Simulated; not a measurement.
# InZr3, revPBE: a self-consistent calculation at fixed positions

Program: an electronic-structure code (development build), plane waves with its own PAW datasets. The cell is a known structure type with other elements put in, at an estimated volume, with no exact symmetry. It was generated, and needn't be a real material.

## Input

Lengths are in Å, energies in eV and positions fractional. Keys for the starting density, mixing and convergence are left out.

```yaml
crystal:
  lattice:
    - [4.17371736, -0.01967832, 0.08967625]
    - [-0.01967832, 4.43133617, 0.04445086]
    - [0.08967625, 0.04445086, 4.34001907]
  atoms:
    - { symbol: In, position: [0.968474, 0.95362, 0.031647] }
    - { symbol: Zr, position: [0.011625, 0.529725, 0.535933] }
    - { symbol: Zr, position: [0.462221, 0.004279, 0.518743] }
    - { symbol: Zr, position: [0.516507, 0.508955, 0.018783] }
kpoints:
  mp_grid: { grid: [4, 4, 4], shift: [0.0, 0.5, 0.5] }
magnetization:
  spin_polarized: false
scf:
  occupations: { method: fermi_dirac }
  lower_state_search: "off"
hamiltonian:
  pseudopotentials: { kind: paw }
  xc: revpbe
basis:
  ecutwfc: 420
```

## Result

- Free energy: -18169.7072 eV per cell, -4542.4268 eV per atom (its zero depends on the PAW datasets)
- Energy extrapolated to zero smearing: -18169.6495 eV per cell
- Valence electrons: 49
- k-points at the start of the run: 32
- Spin: not polarised

Electrons near each atom are the smooth valence density's integral over a sphere (radii in Å: In 1.40, Zr 1.40). The spheres may overlap, only waves up to 11 Å⁻¹ are summed, and the values aren't ionic charges.

| Atom | Electrons |
|---|---|
| In 1 | 11.88 |
| Zr 2 | 10.32 |
| Zr 3 | 10.25 |
| Zr 4 | 10.27 |

Long-wave Fourier components of the smooth valence density, as its integral over the cell times exp(-iG·r), in electrons:

| h k l | d, Å | Re | Im |
|---|---|---|---|
| 0 1 0 | 4.431 | 1.15 | 4.74 |
| 0 0 1 | 4.336 | 1.43 | -0.06 |
| 1 0 0 | 4.171 | 1.52 | 0.22 |
| 0 1 1 | 3.131 | 1.27 | 0.18 |
| 1 0 1 | 3.072 | 2.06 | 3.86 |
| 0 1 -1 | 3.068 | 0.81 | 2.95 |
| 1 -1 0 | 3.052 | 1.91 | -3.25 |
| 1 1 0 | 3.022 | 1.04 | 2.92 |
| 1 0 -1 | 2.945 | 0.81 | 3.94 |
| 1 1 1 | 2.533 | 19.5 | -1.25 |
| 1 -1 1 | 2.516 | 20.0 | -2.44 |
| 1 -1 -1 | 2.476 | 19.3 | 4.20 |
| 1 1 -1 | 2.429 | 17.7 | 4.94 |
| 0 2 0 | 2.215 | 15.7 | 0.92 |

This state isn't known to be the ground state.
